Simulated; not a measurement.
# Cu2Al2S4Se, r2SCAN: a self-consistent calculation at fixed positions

Program: an electronic-structure code (development build), plane waves with its own PAW datasets. The cell is a crystal's, with a point defect. It was generated, and needn't be a real material.

## Input

Lengths are in Å, energies in eV and positions fractional. Keys for the starting density, mixing and convergence are left out.

```yaml
crystal:
  lattice:
    - [0.018694, 5.747153, 0.027034]
    - [5.740725, 0.018694, 0.019522]
    - [2.860596, 2.856455, -5.587042]
  atoms:
    - { symbol: Cu, position: [0.973055, 0.005053, 0.002866] }
    - { symbol: Cu, position: [0.753784, 0.260384, 0.47489] }
    - { symbol: Al, position: [0.492347, 0.508367, 0.991955] }
    - { symbol: Al, position: [0.252592, 0.744244, 0.483431] }
    - { symbol: S, position: [0.355296, 0.409683, 0.757152] }
    - { symbol: S, position: [0.623733, 0.142774, 0.263021] }
    - { symbol: S, position: [0.888387, 0.858912, 0.716961] }
    - { symbol: S, position: [0.167917, 0.60999, 0.258857] }
    - { symbol: Se, position: [0.446769, 0.985803, 0.977178] }
kpoints:
  mp_grid: { grid: [4, 4, 3], shift: [0.5, 0.0, 0.5] }
magnetization:
  spin_polarized: false
scf:
  occupations: { method: methfessel_paxton, width: 0.0247 }
  lower_state_search: "off"
hamiltonian:
  pseudopotentials: { kind: paw }
  xc: r2scan
basis:
  ecutwfc: 500
```

## Result

- Free energy: -23446.1734 eV per cell, -2605.1304 eV per atom (its zero depends on the PAW datasets)
- Energy extrapolated to zero smearing: -23446.1734 eV per cell
- Valence electrons: 84
- k-points at the start of the run: 24
- Spin: not polarised

Electrons near each atom are the smooth valence density's integral over a sphere (radii in Å: Cu 1.40, Al 1.40, S 1.32, Se 1.40). The spheres may overlap, only waves up to 11 Å⁻¹ are summed, and the values aren't ionic charges.

| Atom | Electrons |
|---|---|
| Cu 1 | 18.19 |
| Cu 2 | 18.37 |
| Al 3 | 2.08 |
| Al 4 | 2.22 |
| S 5 | 5.45 |
| S 6 | 5.39 |
| S 7 | 5.36 |
| S 8 | 5.61 |
| Se 9 | 15.30 |

Long-wave Fourier components of the smooth valence density, as its integral over the cell times exp(-iG·r), in electrons:

| h k l | d, Å | Re | Im |
|---|---|---|---|
| 0 0 1 | 5.610 | 12.7 | -1.15 |
| 1 0 0 | 5.135 | 2.37 | 12.4 |
| 0 1 0 | 5.125 | 26.6 | -14.3 |
| 0 1 1 | 5.096 | 25.0 | 16.7 |
| 1 0 1 | 5.096 | 4.74 | -18.5 |
| 1 1 1 | 4.075 | -10.9 | -8.13 |
| 1 -1 0 | 4.048 | -12.6 | 1.14 |
| 1 1 0 | 3.315 | 21.9 | 8.20 |
| 1 -1 -1 | 3.286 | 19.2 | -11.1 |
| 1 -1 1 | 3.280 | 20.3 | 13.3 |
| 1 1 2 | 3.279 | 21.3 | -13.9 |
| 1 0 -1 | 3.148 | 0.05 | -15.0 |
| 0 1 -1 | 3.143 | 29.7 | 13.0 |
| 0 1 2 | 3.124 | 30.6 | -11.9 |

This state isn't known to be the ground state.
